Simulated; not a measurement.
# TeO2Ho2, r2SCAN: a self-consistent calculation at fixed positions

Program: an electronic-structure code (development build), plane waves with its own PAW datasets. The cell is a known structure type with other elements put in, at an estimated volume. It was generated, and needn't be a real material.

## Input

Lengths are in Å, energies in eV and positions fractional. Keys for the starting density, mixing and convergence are left out.

```yaml
crystal:
  lattice:
    - [0.0, 3.90436, 0.0]
    - [3.90436, 0.0, 0.0]
    - [1.95218, 1.95218, -6.171404]
  atoms:
    - { symbol: Te, position: [0.0, 0.0, 0.0] }
    - { symbol: O, position: [0.25, 0.75, 0.5] }
    - { symbol: O, position: [0.75, 0.25, 0.5] }
    - { symbol: Ho, position: [0.33839, 0.33839, 0.32322] }
    - { symbol: Ho, position: [0.66161, 0.66161, 0.67678] }
kpoints:
  mp_grid: { grid: [5, 5, 3], shift: [0.5, 0.5, 0.0] }
magnetization:
  spin_polarized: false
scf:
  occupations: { method: fermi_dirac, width: 0.0151 }
  lower_state_search: standard
hamiltonian:
  pseudopotentials: { kind: paw }
  xc: r2scan
basis:
  ecutwfc: 500
```

## Result

- Free energy: -30796.9932 eV per cell, -6159.3986 eV per atom (its zero depends on the PAW datasets)
- Energy extrapolated to zero smearing: -30796.9743 eV per cell
- Valence electrons: 70
- k-points at the start of the run: 24
- Spin: not polarised

Electrons near each atom are the smooth valence density's integral over a sphere (radii in Å: Te 1.40, O 0.95, Ho 1.40). The spheres may overlap, only waves up to 11 Å⁻¹ are summed, and the values aren't ionic charges.

| Atom | Electrons |
|---|---|
| Te 1 | 14.19 |
| O 2 | 5.77 |
| O 3 | 5.77 |
| Ho 4 | 19.00 |
| Ho 5 | 19.00 |

Long-wave Fourier components of the smooth valence density, as its integral over the cell times exp(-iG·r), in electrons:

| h k l | d, Å | Re | Im |
|---|---|---|---|
| 0 0 1 | 6.171 | -13.9 | 0.00 |
| 0 1 0 | 3.723 | -4.96 | 0.00 |
| 0 1 1 | 3.723 | -4.99 | 0.00 |
| 1 0 0 | 3.723 | -4.96 | 0.00 |
| 1 0 1 | 3.723 | -4.99 | 0.00 |
| 0 0 2 | 3.086 | 2.26 | 0.00 |
| 0 1 2 | 2.832 | 34.8 | 0.00 |
| 0 1 -1 | 2.832 | 34.8 | 0.00 |
| 1 0 2 | 2.832 | 34.8 | 0.00 |
| 1 0 -1 | 2.832 | 34.8 | 0.00 |
| 1 1 1 | 2.761 | 25.5 | 0.00 |
| 1 -1 0 | 2.761 | 25.5 | 0.00 |
| 1 1 0 | 2.520 | 5.35 | 0.00 |
| 1 1 2 | 2.520 | 5.42 | 0.00 |

This state isn't known to be the ground state.
